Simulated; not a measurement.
# Cu2S2, LDA: a self-consistent calculation at fixed positions

Program: an electronic-structure code (development build), plane waves with its own PAW datasets. The cell is a known structure type with other elements put in, at an estimated volume. It was generated, and needn't be a real material.

## Input

Lengths are in Å, energies in eV and positions fractional. Keys for the starting density, mixing and convergence are left out.

```yaml
crystal:
  lattice:
    - [3.21964513, 0.0, 0.0]
    - [-1.60982207, 2.78829771, 0.0]
    - [0.0, 0.0, 6.3027578]
  atoms:
    - { symbol: Cu, position: [0.3333, 0.6667, 0.25] }
    - { symbol: Cu, position: [0.6666, 0.3333, 0.75] }
    - { symbol: S, position: [0.0, 0.0, 0.0] }
    - { symbol: S, position: [0.0, 0.0, 0.5] }
kpoints:
  mp_grid: { grid: [6, 6, 3], shift: [0.0, 0.0, 0.5] }
magnetization:
  spin_polarized: false
scf:
  occupations: { method: fermi_dirac, width: 0.0788 }
hamiltonian:
  pseudopotentials: { kind: paw }
  xc: lda
basis:
  ecutwfc: 420
```

## Result

- Free energy: -14850.4742 eV per cell, -3712.6185 eV per atom (its zero depends on the PAW datasets)
- Energy extrapolated to zero smearing: -14850.4583 eV per cell
- Valence electrons: 50
- k-points at the start of the run: 26
- Spin: not polarised

Electrons near each atom are the smooth valence density's integral over a sphere (radii in Å: Cu 1.40, S 1.32). The spheres may overlap, only waves up to 11 Å⁻¹ are summed, and the values aren't ionic charges.

| Atom | Electrons |
|---|---|
| Cu 1 | 18.66 |
| Cu 2 | 18.66 |
| S 3 | 5.36 |
| S 4 | 5.36 |

Long-wave Fourier components of the smooth valence density, as its integral over the cell times exp(-iG·r), in electrons:

| h k l | d, Å | Re | Im |
|---|---|---|---|
| 0 0 2 | 3.151 | -24.0 | 0.00 |
| 0 1 0 | 2.788 | -9.55 | 0.00 |
| 1 0 0 | 2.788 | -9.56 | 0.00 |
| 1 -1 0 | 2.788 | -9.56 | 0.00 |
| 0 1 1 | 2.550 | 23.2 | 0.00 |
| 0 1 -1 | 2.550 | -23.2 | 0.00 |
| 1 0 1 | 2.550 | -23.2 | -0.01 |
| 1 0 -1 | 2.550 | 23.2 | 0.01 |
| 1 -1 1 | 2.550 | 23.2 | 0.01 |
| 1 -1 -1 | 2.550 | -23.2 | -0.01 |
| 0 1 2 | 2.088 | 13.7 | 0.00 |
| 0 1 -2 | 2.088 | 13.7 | 0.00 |
| 1 0 2 | 2.088 | 13.7 | 0.00 |
| 1 0 -2 | 2.088 | 13.7 | 0.00 |

This state isn't known to be the ground state.
